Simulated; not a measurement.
# YClO5ReBa2, r2SCAN: a self-consistent calculation at fixed positions

Program: an electronic-structure code (development build), plane waves with its own PAW datasets. The cell is a crystal's, with a point defect. It was generated, and needn't be a real material.

## Input

Lengths are in Å, energies in eV and positions fractional. Keys for the starting density, mixing and convergence are left out.

```yaml
crystal:
  lattice:
    - [-0.008927, 4.321396, 4.319473]
    - [4.318242, -0.006361, 4.316907]
    - [4.320456, 4.321044, -0.008575]
  atoms:
    - { symbol: "Y", position: [0.489461, 0.50696, 0.507652] }
    - { symbol: Cl, position: [0.751221, 0.245838, 0.256063] }
    - { symbol: O, position: [0.249225, 0.747239, 0.241866] }
    - { symbol: O, position: [0.253355, 0.744613, 0.74409] }
    - { symbol: O, position: [0.739795, 0.256395, 0.754141] }
    - { symbol: O, position: [0.242633, 0.248963, 0.75556] }
    - { symbol: O, position: [0.750978, 0.743971, 0.25829] }
    - { symbol: Re, position: [0.000734, 0.002856, 0.992703] }
    - { symbol: Ba, position: [0.24939, 0.249742, 0.256517] }
    - { symbol: Ba, position: [0.746606, 0.754138, 0.739036] }
kpoints:
  mp_grid: { grid: [4, 4, 4], shift: [0.5, 0.5, 0.5] }
magnetization:
  spin_polarized: false
scf:
  occupations: { method: fermi_dirac, width: 0.0872 }
  lower_state_search: "off"
hamiltonian:
  pseudopotentials: { kind: paw }
  xc: r2scan
basis:
  ecutwfc: 500
```

## Result

- Free energy: -30606.0297 eV per cell, -3060.6030 eV per atom (its zero depends on the PAW datasets)
- Energy extrapolated to zero smearing: -30605.9537 eV per cell
- Valence electrons: 83
- k-points at the start of the run: 32
- Spin: not polarised

Electrons near each atom are the smooth valence density's integral over a sphere (radii in Å: Y 1.40, Cl 1.28, O 0.95, Re 1.40, Ba 1.40). The spheres may overlap, only waves up to 11 Å⁻¹ are summed, and the values aren't ionic charges.

| Atom | Electrons |
|---|---|
| Y 1 | 9.60 |
| Cl 2 | 6.74 |
| O 3 | 5.65 |
| O 4 | 5.69 |
| O 5 | 5.66 |
| O 6 | 5.67 |
| O 7 | 5.65 |
| Re 8 | 13.57 |
| Ba 9 | 7.33 |
| Ba 10 | 7.33 |

Long-wave Fourier components of the smooth valence density, as its integral over the cell times exp(-iG·r), in electrons:

| h k l | d, Å | Re | Im |
|---|---|---|---|
| 1 0 0 | 4.997 | 3.38 | -0.71 |
| 0 0 1 | 4.996 | 2.80 | 1.03 |
| 0 1 0 | 4.993 | 3.23 | 0.30 |
| 1 1 1 | 4.983 | 4.47 | 0.65 |
| 1 0 1 | 4.324 | 17.3 | -0.62 |
| 0 1 1 | 4.324 | 17.9 | -0.95 |
| 1 1 0 | 4.322 | 17.3 | -0.12 |
| 1 0 -1 | 3.061 | 12.4 | -0.01 |
| 1 -1 0 | 3.060 | 12.5 | 0.85 |
| 0 1 -1 | 3.059 | 10.6 | -0.86 |
| 1 1 2 | 3.055 | 12.4 | -0.71 |
| 2 1 1 | 3.055 | 10.6 | -0.22 |
| 1 2 1 | 3.053 | 12.4 | -0.74 |
| 1 -1 -1 | 2.610 | 2.15 | 0.44 |

This state isn't known to be the ground state.
